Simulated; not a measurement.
# O6CoReSr2, PBE: a self-consistent calculation at fixed positions

Program: an electronic-structure code (development build), plane waves with its own PAW datasets. The cell is strained, with displaced atoms. It was generated, and needn't be a real material.

## Input

Lengths are in Å, energies in eV and positions fractional. Keys for the starting density, mixing and convergence are left out.

```yaml
crystal:
  lattice:
    - [0.07618, 5.405429, 0.035079]
    - [5.515833, 0.07618, 0.051165]
    - [2.75944, 2.715734, -4.009152]
  atoms:
    - { symbol: O, position: [0.16437, 0.233296, 0.051531] }
    - { symbol: O, position: [0.249361, 0.796181, 0.007426] }
    - { symbol: O, position: [0.779392, 0.707193, 0.997663] }
    - { symbol: O, position: [0.744822, 0.26866, 0.002082] }
    - { symbol: Co, position: [0.967116, 0.011305, 0.972492] }
    - { symbol: Re, position: [0.487825, 0.467269, 0.034681] }
    - { symbol: Sr, position: [0.739829, 0.239737, 0.555377] }
    - { symbol: Sr, position: [0.272145, 0.781009, 0.42841] }
    - { symbol: O, position: [0.267531, 0.275812, 0.517304] }
    - { symbol: O, position: [0.722657, 0.751881, 0.534377] }
kpoints:
  mp_grid: { grid: [4, 4, 5], shift: [0.5, 0.0, 0.0] }
magnetization:
  spin_polarized: false
scf:
  occupations: { method: fermi_dirac }
  lower_state_search: "off"
hamiltonian:
  pseudopotentials: { kind: paw }
  xc: pbe
basis:
  ecutwfc: 420
```

## Result

- Free energy: -26489.8139 eV per cell, -2648.9814 eV per atom (its zero depends on the PAW datasets)
- Energy extrapolated to zero smearing: -26489.7076 eV per cell
- Valence electrons: 88
- k-points at the start of the run: 40
- Spin: not polarised

Electrons near each atom are the smooth valence density's integral over a sphere (radii in Å: O 0.95, Co 1.39, Re 1.40, Sr 1.40). The spheres may overlap, only waves up to 11 Å⁻¹ are summed, and the values aren't ionic charges.

| Atom | Electrons |
|---|---|
| O 1 | 5.62 |
| O 2 | 5.66 |
| O 3 | 5.73 |
| O 4 | 5.89 |
| Co 5 | 17.60 |
| Re 6 | 14.46 |
| Sr 7 | 8.08 |
| Sr 8 | 8.13 |
| O 9 | 5.72 |
| O 10 | 5.63 |

Long-wave Fourier components of the smooth valence density, as its integral over the cell times exp(-iG·r), in electrons:

| h k l | d, Å | Re | Im |
|---|---|---|---|
| 0 1 0 | 4.597 | 4.74 | -3.52 |
| 1 0 0 | 4.521 | 3.97 | 2.73 |
| 0 1 1 | 4.521 | 5.71 | 1.20 |
| 1 0 1 | 4.470 | 1.34 | 6.59 |
| 0 0 1 | 4.051 | 22.6 | -0.60 |
| 1 1 1 | 3.914 | 21.1 | -0.95 |
| 1 -1 0 | 3.807 | 20.6 | 1.07 |
| 1 1 0 | 2.846 | 19.9 | -1.18 |
| 1 1 2 | 2.785 | 16.8 | 5.12 |
| 1 -1 1 | 2.780 | 16.6 | 0.69 |
| 1 -1 -1 | 2.769 | 17.6 | -1.76 |
| 0 2 1 | 2.757 | 20.0 | 0.14 |
| 2 0 1 | 2.702 | 17.7 | 3.60 |
| 0 1 -1 | 2.443 | 3.67 | -4.71 |

This state isn't known to be the ground state.
